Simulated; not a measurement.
# Yb2N6C3, a composed functional: a self-consistent calculation at fixed positions

Program: an electronic-structure code (development build), plane waves with its own PAW datasets. The cell is a known structure type with other elements put in, at an estimated volume. It was generated, and needn't be a real material.

## Input

Lengths are in Å, energies in eV and positions fractional. Keys for the starting density, mixing and convergence are left out.

```yaml
crystal:
  lattice:
    - [3.158885, 1.823786, 4.928438]
    - [-3.158885, 1.823786, 4.928438]
    - [0.0, -3.647562, 4.928438]
  atoms:
    - { symbol: Yb, position: [0.1716, 0.1716, 0.1716] }
    - { symbol: Yb, position: [0.8284, 0.8284, 0.8284] }
    - { symbol: "N", position: [0.8193, 0.4075, 0.0093] }
    - { symbol: "N", position: [0.0093, 0.8193, 0.4075] }
    - { symbol: "N", position: [0.4075, 0.0093, 0.8193] }
    - { symbol: "N", position: [0.9907, 0.5925, 0.1807] }
    - { symbol: "N", position: [0.5925, 0.1807, 0.9907] }
    - { symbol: "N", position: [0.1807, 0.9907, 0.5925] }
    - { symbol: C, position: [0.2975, 0.0, 0.7025] }
    - { symbol: C, position: [0.7025, 0.2975, 0.0] }
    - { symbol: C, position: [0.0, 0.7025, 0.2975] }
kpoints:
  mp_grid: { grid: [4, 4, 4], shift: [0.5, 0.5, 0.5] }
magnetization:
  spin_polarized: false
scf:
  occupations: { method: fermi_dirac }
  lower_state_search: "off"
hamiltonian:
  pseudopotentials: { kind: paw }
  xc: { exchange: { rpbe: 0.44, rpw86: 0.56 }, correlation: lyp }
basis:
  ecutwfc: 420
```

## Result

- Free energy: -30750.9427 eV per cell, -2795.5402 eV per atom (its zero depends on the PAW datasets)
- Energy extrapolated to zero smearing: -30750.6946 eV per cell
- Valence electrons: 90
- k-points at the start of the run: 10
- Spin: not polarised

Electrons near each atom are the smooth valence density's integral over a sphere (radii in Å: Yb 1.40, N 1.02, C 1.06). The spheres may overlap, only waves up to 11 Å⁻¹ are summed, and the values aren't ionic charges.

| Atom | Electrons |
|---|---|
| Yb 1 | 22.11 |
| Yb 2 | 22.11 |
| N 3 | 5.38 |
| N 4 | 5.38 |
| N 5 | 5.38 |
| N 6 | 5.38 |
| N 7 | 5.38 |
| N 8 | 5.38 |
| C 9 | 5.25 |
| C 10 | 5.25 |
| C 11 | 5.25 |

Long-wave Fourier components of the smooth valence density, as its integral over the cell times exp(-iG·r), in electrons:

| h k l | d, Å | Re | Im |
|---|---|---|---|
| 0 0 1 | 5.131 | 25.8 | 0.00 |
| 0 1 0 | 5.131 | 25.8 | 0.00 |
| 1 0 0 | 5.131 | 25.8 | 0.00 |
| 1 1 1 | 4.928 | -28.7 | 0.00 |
| 0 1 1 | 4.398 | -22.4 | 0.00 |
| 1 0 1 | 4.398 | -22.4 | 0.00 |
| 1 1 0 | 4.398 | -22.4 | 0.00 |
| 1 -1 0 | 3.159 | 21.2 | -20.5 |
| 0 1 -1 | 3.159 | 21.2 | -20.5 |
| 1 0 -1 | 3.159 | 21.2 | 20.5 |
| 1 1 2 | 3.063 | -9.52 | 0.00 |
| 1 2 1 | 3.063 | -9.52 | 0.00 |
| 2 1 1 | 3.063 | -9.52 | 0.00 |
| 1 -1 1 | 2.690 | 3.65 | 0.00 |

This state isn't known to be the ground state.
